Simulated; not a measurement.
# ICu2MgO12, r2SCAN: a self-consistent calculation at fixed positions

Program: an electronic-structure code (development build), plane waves with its own PAW datasets. The cell is a known structure type with other elements put in, at an estimated volume. It was generated, and needn't be a real material.

## Input

Lengths are in Å, energies in eV and positions fractional. Keys for the starting density, mixing and convergence are left out.

```yaml
crystal:
  lattice:
    - [2.679268, 4.640627, 0.0]
    - [-2.679268, 4.640627, 0.0]
    - [0.0, 0.0, 9.796766]
  atoms:
    - { symbol: I, position: [0.0, 0.0, 0.0] }
    - { symbol: Cu, position: [0.33333, 0.33334, 0.0] }
    - { symbol: Cu, position: [0.66667, 0.66666, 0.0] }
    - { symbol: Mg, position: [0.0, 0.0, 0.5] }
    - { symbol: O, position: [0.307, 0.693, 0.1045] }
    - { symbol: O, position: [0.0, 0.307, 0.1045] }
    - { symbol: O, position: [0.693, 0.0, 0.1045] }
    - { symbol: O, position: [0.0, 0.693, 0.8955] }
    - { symbol: O, position: [0.693, 0.307, 0.8955] }
    - { symbol: O, position: [0.307, 0.0, 0.8955] }
    - { symbol: O, position: [0.307, 0.693, 0.3769] }
    - { symbol: O, position: [0.0, 0.307, 0.3769] }
    - { symbol: O, position: [0.693, 0.0, 0.3769] }
    - { symbol: O, position: [0.0, 0.693, 0.6231] }
    - { symbol: O, position: [0.693, 0.307, 0.6231] }
    - { symbol: O, position: [0.307, 0.0, 0.6231] }
kpoints:
  mp_grid: { grid: [4, 4, 2], shift: [0.0, 0.0, 0.5] }
magnetization:
  spin_polarized: false
scf:
  occupations: { method: fermi_dirac, width: 0.0166 }
  lower_state_search: "off"
hamiltonian:
  pseudopotentials: { kind: paw }
  xc: r2scan
basis:
  ecutwfc: 500
```

## Result

- Free energy: -29494.7008 eV per cell, -1843.4188 eV per atom (its zero depends on the PAW datasets)
- Energy extrapolated to zero smearing: -29494.6801 eV per cell
- Valence electrons: 137
- k-points at the start of the run: 5
- Spin: not polarised

Electrons near each atom are the smooth valence density's integral over a sphere (radii in Å: I 1.40, Cu 1.40, Mg 1.40, O 0.95). The spheres may overlap, only waves up to 11 Å⁻¹ are summed, and the values aren't ionic charges.

| Atom | Electrons |
|---|---|
| I 1 | 16.20 |
| Cu 2 | 18.51 |
| Cu 3 | 18.51 |
| Mg 4 | 9.82 |
| O 5 | 5.63 |
| O 6 | 5.63 |
| O 7 | 5.63 |
| O 8 | 5.63 |
| O 9 | 5.63 |
| O 10 | 5.63 |
| O 11 | 5.15 |
| O 12 | 5.15 |
| O 13 | 5.15 |
| O 14 | 5.15 |
| O 15 | 5.15 |
| O 16 | 5.15 |

Long-wave Fourier components of the smooth valence density, as its integral over the cell times exp(-iG·r), in electrons:

| h k l | d, Å | Re | Im |
|---|---|---|---|
| 0 0 1 | 9.797 | 45.5 | 0.00 |
| 0 0 2 | 4.898 | 63.8 | 0.00 |
| 0 1 0 | 4.641 | 10.7 | 0.00 |
| 1 0 0 | 4.641 | 10.7 | 0.00 |
| 1 1 0 | 4.641 | 10.7 | 0.00 |
| 0 1 1 | 4.194 | -11.7 | 0.00 |
| 0 1 -1 | 4.194 | -11.7 | 0.00 |
| 1 0 1 | 4.194 | -11.7 | 0.00 |
| 1 0 -1 | 4.194 | -11.7 | 0.00 |
| 1 1 1 | 4.194 | -11.7 | 0.00 |
| 1 1 -1 | 4.194 | -11.7 | 0.00 |
| 0 1 2 | 3.369 | 3.87 | 0.00 |
| 0 1 -2 | 3.369 | 3.87 | 0.00 |
| 1 0 2 | 3.369 | 3.87 | 0.00 |

This state isn't known to be the ground state.
